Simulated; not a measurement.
# CrO3H2, a composed functional: a self-consistent calculation at fixed positions

Program: an electronic-structure code (development build), plane waves with its own PAW datasets. The system is an isolated atom, molecule or cluster in a periodic box.

## Input

Lengths are in Å, energies in eV and positions fractional. Keys for the starting density, mixing and convergence are left out.

```yaml
crystal:
  lattice:
    - [13.765426, 0.0, 0.0]
    - [0.0, 13.765426, 0.0]
    - [0.0, 0.0, 13.765426]
  atoms:
    - { symbol: Cr, position: [0.5, 0.5, 0.5], spin: 3 }
    - { symbol: O, position: [0.634254662, 0.5, 0.555154072] }
    - { symbol: H, position: [0.637512422, 0.5, 0.62560508] }
    - { symbol: O, position: [0.432872669, 0.616267948, 0.555154072] }
    - { symbol: H, position: [0.431243789, 0.619089251, 0.62560508] }
    - { symbol: O, position: [0.44199185, 0.399526937, 0.547661447] }
kpoints:
  mp_grid: { grid: [1, 1, 1], shift: [0.0, 0.0, 0.0] }
magnetization:
  spin_polarized: true
scf:
  occupations: { method: fermi_dirac, width: 0.0257 }
hamiltonian:
  pseudopotentials: { kind: paw }
  xc:
    exchange: { pbe: { weight: 1.0, kappa: 1.062, mu: 0.1341 } }
    correlation: pbesol
basis:
  ecutwfc: 420
```

## Result

- Free energy: -5068.2717 eV per cell, -844.7119 eV per atom (its zero depends on the PAW datasets)
- Energy extrapolated to zero smearing: -5068.2717 eV per cell
- Valence electrons: 34
- k-points at the start of the run: 1
- Spin: collinear
- Total spin moment of the cell: about 2.0 μB

Electrons near each atom are the smooth valence density's integral over a sphere (radii in Å: Cr 1.40, O 0.95, H 0.66). The spheres may overlap, only waves up to 11 Å⁻¹ are summed, and the values aren't ionic charges. The spin moments are the program's own, from other spheres that don't overlap.

| Atom | Electrons | Spin moment, μB |
|---|---|---|
| Cr 1 | 13.70 | 1.67 |
| O 2 | 5.72 | -0.02 |
| H 3 | 1.03 | 0.00 |
| O 4 | 5.72 | -0.02 |
| H 5 | 1.03 | 0.00 |
| O 6 | 5.46 | -0.25 |

Long-wave Fourier components of the smooth valence density, as its integral over the cell times exp(-iG·r), in electrons:

| h k l | d, Å | Re | Im |
|---|---|---|---|
| 0 0 1 | 13.765 | -31.9 | 7.24 |
| 0 1 0 | 13.765 | -30.3 | 1.04 |
| 1 0 0 | 13.765 | -29.9 | 0.17 |
| 0 1 1 | 9.734 | 27.9 | -6.90 |
| 0 1 -1 | 9.734 | 29.2 | 5.27 |
| 1 0 1 | 9.734 | 28.0 | -5.95 |
| 1 0 -1 | 9.734 | 28.5 | 5.80 |
| 1 1 0 | 9.734 | 27.2 | -2.16 |
| 1 -1 0 | 9.734 | 26.0 | -0.46 |
| 1 1 1 | 7.947 | -24.5 | 6.93 |
| 1 1 -1 | 7.947 | -26.9 | -3.40 |
| 1 -1 1 | 7.947 | -24.6 | 4.99 |
| 1 -1 -1 | 7.947 | -24.7 | -4.05 |
| 0 0 2 | 6.883 | 26.5 | -12.5 |

This state isn't known to be the ground state.
